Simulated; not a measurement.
# TlCl, PBE0: a self-consistent calculation at fixed positions

Program: an electronic-structure code (development build), plane waves with its own PAW datasets. The cell matches entry 1011364 of the Crystallography Open Database, at 1.052 times its volume per atom.

## Input

Lengths are in Å, energies in eV and positions fractional. Keys for the starting density, mixing and convergence are left out.

```yaml
crystal:
  lattice:
    - [3.894742, 0.0, 0.0]
    - [0.0, 3.894742, 0.0]
    - [0.0, 0.0, 3.894742]
  atoms:
    - { symbol: Tl, position: [0.0, 0.0, 0.0] }
    - { symbol: Cl, position: [0.5, 0.5, 0.5] }
kpoints:
  mp_grid: { grid: [3, 3, 3], shift: [0, 0, 0] }
magnetization:
  spin_polarized: false
scf:
  occupations: { method: cold, width: 0.0164 }
hamiltonian:
  pseudopotentials: { kind: paw }
  xc: pbe0
basis:
  ecutwfc: 420
```

## Result

The hybrid ran on the mesh above. Its free energy and density were then corrected to a 5×5×5 mesh, by adding the change that a PBE run showed between the two meshes.

- Free energy: -12526.9991 eV per cell, -6263.4996 eV per atom (its zero depends on the PAW datasets)
- Valence electrons: 20
- k-points at the start of the run: 4
- Spin: not polarised

Electrons near each atom are the smooth valence density's integral over a sphere (radii in Å: Tl 1.40, Cl 1.28). The spheres may overlap, only waves up to 11 Å⁻¹ are summed, and the values aren't ionic charges.

| Atom | Electrons |
|---|---|
| Tl 1 | 11.09 |
| Cl 2 | 6.18 |

Long-wave Fourier components of the smooth valence density, as its integral over the cell times exp(-iG·r), in electrons:

| h k l | d, Å | Re | Im |
|---|---|---|---|
| 0 0 1 | 3.895 | 3.87 | 0.00 |
| 0 1 0 | 3.895 | 3.87 | 0.00 |
| 1 0 0 | 3.895 | 3.87 | 0.00 |
| 0 1 1 | 2.754 | 9.39 | 0.00 |
| 0 1 -1 | 2.754 | 9.39 | 0.00 |
| 1 0 1 | 2.754 | 9.39 | 0.00 |
| 1 0 -1 | 2.754 | 9.39 | 0.00 |
| 1 1 0 | 2.754 | 9.39 | 0.00 |
| 1 -1 0 | 2.754 | 9.39 | 0.00 |
| 1 1 1 | 2.249 | 2.86 | 0.00 |
| 1 1 -1 | 2.249 | 2.86 | 0.00 |
| 1 -1 1 | 2.249 | 2.86 | 0.00 |
| 1 -1 -1 | 2.249 | 2.86 | 0.00 |
| 0 0 2 | 1.947 | 4.88 | 0.00 |

This state isn't known to be the ground state.
